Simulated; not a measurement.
# Y7Hg7, a composed functional: a self-consistent calculation at fixed positions

Program: an electronic-structure code (development build), plane waves with its own PAW datasets. The cell is a slab in vacuum. It was generated, and needn't be a real material.

## Input

Lengths are in Å, energies in eV and positions fractional. Keys for the starting density, mixing and convergence are left out.

```yaml
crystal:
  lattice:
    - [3.76449, 0.0, 0.0]
    - [0.034696, 3.751807, 0.0]
    - [0.0, 0.0, 41.12029186]
  atoms:
    - { symbol: "Y", position: [0.516008, 0.458073, 0.2067106] }
    - { symbol: "Y", position: [0.532369, 0.518955, 0.29707607] }
    - { symbol: "Y", position: [0.484705, 0.490011, 0.38130176] }
    - { symbol: "Y", position: [0.431178, 0.448627, 0.46770259] }
    - { symbol: "Y", position: [0.628783, 0.460472, 0.5592375] }
    - { symbol: "Y", position: [0.611524, 0.416539, 0.64395083] }
    - { symbol: "Y", position: [0.596226, 0.439456, 0.73722604] }
    - { symbol: Hg, position: [0.936228, 0.916024, 0.24339453] }
    - { symbol: Hg, position: [0.05626, 0.94974, 0.34179756] }
    - { symbol: Hg, position: [0.079474, 0.984536, 0.43625027] }
    - { symbol: Hg, position: [0.01565, 0.976336, 0.52572725] }
    - { symbol: Hg, position: [0.19244, 0.853574, 0.61612852] }
    - { symbol: Hg, position: [0.014963, 0.938783, 0.70465707] }
    - { symbol: Hg, position: [0.204906, 0.935171, 0.79328941] }
kpoints:
  mp_grid: { grid: [5, 5, 1], shift: [0.5, 0.0, 0.0] }
magnetization:
  spin_polarized: false
scf:
  occupations: { method: fermi_dirac, width: 0.031 }
  lower_state_search: "off"
hamiltonian:
  pseudopotentials: { kind: paw }
  xc:
    exchange: { pbe: { weight: 1.0, kappa: 0.831, mu: 0.2683 } }
    correlation: { pbe: { weight: 1.0, beta: 0.0561 } }
efield:
  axis: 3
  dipole_correction: true
basis:
  ecutwfc: 420
```

## Result

- Free energy: -124479.0708 eV per cell, -8891.3622 eV per atom (its zero depends on the PAW datasets)
- Energy extrapolated to zero smearing: -124479.0430 eV per cell
- Valence electrons: 217
- k-points at the start of the run: 13
- Spin: not polarised

Electrons near each atom are the smooth valence density's integral over a sphere (radii in Å: Y 1.40, Hg 1.40). The spheres may overlap, only waves up to 11 Å⁻¹ are summed, and the values aren't ionic charges.

| Atom | Electrons |
|---|---|
| Y 1 | 8.82 |
| Y 2 | 8.80 |
| Y 3 | 8.84 |
| Y 4 | 8.99 |
| Y 5 | 8.92 |
| Y 6 | 8.99 |
| Y 7 | 8.88 |
| Hg 8 | 18.74 |
| Hg 9 | 18.76 |
| Hg 10 | 18.83 |
| Hg 11 | 18.76 |
| Hg 12 | 18.84 |
| Hg 13 | 18.74 |
| Hg 14 | 18.49 |

Long-wave Fourier components of the smooth valence density, as its integral over the cell times exp(-iG·r), in electrons:

| h k l | d, Å | Re | Im |
|---|---|---|---|
| 0 0 1 | 41.120 | -100 | 3.28 |
| 0 0 2 | 20.560 | -39.2 | 0.22 |
| 0 0 3 | 13.707 | 10.2 | 0.09 |
| 0 0 4 | 10.280 | 25.9 | -0.91 |
| 0 0 5 | 8.224 | 13.7 | -3.32 |
| 0 0 6 | 6.853 | -10.3 | -0.77 |
| 0 0 7 | 5.874 | -19.6 | 2.27 |
| 0 0 8 | 5.140 | -3.15 | 15.0 |
| 0 0 9 | 4.569 | 19.9 | -7.21 |
| 0 0 10 | 4.112 | -5.69 | -45.1 |
| 1 0 0 | 3.764 | 38.6 | -25.7 |
| 0 1 0 | 3.752 | 48.3 | 27.9 |
| 1 0 1 | 3.749 | -6.48 | 13.9 |
| 1 0 -1 | 3.749 | -36.6 | 12.8 |

This state isn't known to be the ground state.
